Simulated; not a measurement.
# Cm2As2, PBE: a self-consistent calculation at fixed positions

Program: an electronic-structure code (development build), plane waves with its own PAW datasets. The cell is strained, with displaced atoms. It was generated, and needn't be a real material.

## Input

Lengths are in Å, energies in eV and positions fractional. Keys for the starting density, mixing and convergence are left out.

```yaml
crystal:
  lattice:
    - [-3.019903, 5.942521, 2.866326]
    - [3.099754, -0.002626, 2.951428]
    - [3.08119, 2.993935, 0.015938]
  atoms:
    - { symbol: Cm, position: [0.252161, 0.729524, 0.516425] }
    - { symbol: Cm, position: [0.749214, 0.267194, 0.479352] }
    - { symbol: As, position: [0.99887, 0.99879, 0.021657] }
    - { symbol: As, position: [0.50244, 0.500154, 0.022665] }
kpoints:
  mp_grid: { grid: [3, 5, 5], shift: [0.5, 0.5, 0.5] }
magnetization:
  spin_polarized: false
scf:
  occupations: { method: fermi_dirac }
  lower_state_search: "off"
hamiltonian:
  pseudopotentials: { kind: paw }
  xc: pbe
basis:
  ecutwfc: 420
```

## Result

- Free energy: -42096.5683 eV per cell, -10524.1421 eV per atom (its zero depends on the PAW datasets)
- Energy extrapolated to zero smearing: -42095.8615 eV per cell
- Valence electrons: 66
- k-points at the start of the run: 38
- Spin: not polarised

Electrons near each atom are the smooth valence density's integral over a sphere (radii in Å: Cm 1.40, As 1.40). The spheres may overlap, only waves up to 11 Å⁻¹ are summed, and the values aren't ionic charges.

| Atom | Electrons |
|---|---|
| Cm 1 | 15.41 |
| Cm 2 | 15.42 |
| As 3 | 14.15 |
| As 4 | 14.16 |

Long-wave Fourier components of the smooth valence density, as its integral over the cell times exp(-iG·r), in electrons:

| h k l | d, Å | Re | Im |
|---|---|---|---|
| 1 0 0 | 6.823 | -0.29 | 0.31 |
| 0 1 1 | 3.700 | 0.07 | 0.17 |
| 1 0 1 | 3.610 | 2.91 | 0.35 |
| 0 1 0 | 3.571 | -2.67 | 0.07 |
| 1 -1 0 | 3.478 | 0.30 | 0.15 |
| 1 1 1 | 3.472 | -0.09 | -3.53 |
| 0 0 1 | 3.449 | 0.10 | -3.37 |
| 2 0 0 | 3.412 | 0.23 | 0.00 |
| 1 -1 -1 | 3.070 | 40.0 | 2.16 |
| 2 0 1 | 2.983 | 38.7 | -2.88 |
| 1 1 0 | 2.922 | 38.3 | 0.09 |
| 2 -1 0 | 2.775 | 2.44 | 0.31 |
| 1 0 -1 | 2.728 | -1.90 | 0.18 |
| 2 1 1 | 2.714 | 0.37 | 0.57 |

This state isn't known to be the ground state.
